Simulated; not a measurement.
# KCoPtIn9, PBE with spin-orbit coupling: a self-consistent calculation at fixed positions

Program: an electronic-structure code (development build), plane waves with its own PAW datasets. The cell is a crystal's, with a point defect. It was generated, and needn't be a real material.

## Input

Lengths are in Å, energies in eV and positions fractional. Keys for the starting density, mixing and convergence are left out.

```yaml
crystal:
  lattice:
    - [4.505988, 7.816278, -0.002504]
    - [-4.501376, 7.813616, -0.004515]
    - [0.000969, -0.001953, 4.346656]
  atoms:
    - { symbol: K, position: [0.983781, 0.003271, 0.987817] }
    - { symbol: Co, position: [0.328136, 0.347729, 0.969105] }
    - { symbol: Pt, position: [0.688438, 0.67307, 0.978224] }
    - { symbol: In, position: [0.198802, 0.206735, 0.52427] }
    - { symbol: In, position: [0.801304, 0.415455, 0.465614] }
    - { symbol: In, position: [0.58619, 0.221041, 0.503012] }
    - { symbol: In, position: [0.80397, 0.798157, 0.489019] }
    - { symbol: In, position: [0.231083, 0.56824, 0.461047] }
    - { symbol: In, position: [0.411164, 0.828155, 0.483301] }
    - { symbol: In, position: [0.006853, 0.489155, 0.006536] }
    - { symbol: In, position: [0.503659, 0.500549, 0.001453] }
    - { symbol: In, position: [0.52131, 0.994299, 0.015984] }
kpoints:
  mp_grid: { grid: [3, 3, 4], shift: [0.5, 0.5, 0.0] }
magnetization:
  noncollinear: true
  spin_orbit: true
scf:
  occupations: { method: fermi_dirac, width: 0.0135 }
hamiltonian:
  pseudopotentials: { kind: paw_fr }
  xc: pbe
basis:
  ecutwfc: 420
```

## Result

- Free energy: -69621.0411 eV per cell, -5801.7534 eV per atom (its zero depends on the PAW datasets)
- Energy extrapolated to zero smearing: -69621.0397 eV per cell
- Valence electrons: 161
- k-points at the start of the run: 19
- Spin: spinor wavefunctions, with every site's spin moment under 0.01 μB

Electrons near each atom are the smooth valence density's integral over a sphere (radii in Å: K 1.40, Co 1.39, Pt 1.40, In 1.40). The spheres may overlap, only waves up to 11 Å⁻¹ are summed, and the values aren't ionic charges.

| Atom | Electrons |
|---|---|
| K 1 | 7.81 |
| Co 2 | 16.59 |
| Pt 3 | 17.11 |
| In 4 | 11.42 |
| In 5 | 11.43 |
| In 6 | 11.42 |
| In 7 | 11.45 |
| In 8 | 11.42 |
| In 9 | 11.41 |
| In 10 | 11.64 |
| In 11 | 11.50 |
| In 12 | 11.57 |

Long-wave Fourier components of the smooth valence density, as its integral over the cell times exp(-iG·r), in electrons:

| h k l | d, Å | Re | Im |
|---|---|---|---|
| 1 1 0 | 7.815 | -30.1 | 2.44 |
| 1 0 0 | 7.806 | -25.0 | 2.49 |
| 0 1 0 | 7.802 | -27.4 | -1.40 |
| 2 1 0 | 4.511 | 14.6 | -5.75 |
| 1 2 0 | 4.509 | 15.0 | -8.23 |
| 1 -1 0 | 4.504 | 17.7 | 3.42 |
| 0 0 1 | 4.347 | 5.98 | -0.71 |
| 2 2 0 | 3.908 | -3.26 | 7.03 |
| 2 0 0 | 3.903 | -6.76 | 3.87 |
| 0 2 0 | 3.901 | 2.51 | 9.90 |
| 1 1 -1 | 3.800 | -10.4 | 6.18 |
| 0 1 -1 | 3.799 | -16.0 | 0.57 |
| 1 0 -1 | 3.798 | -10.5 | 2.72 |
| 1 0 1 | 3.797 | -6.93 | 0.95 |

This state isn't known to be the ground state.
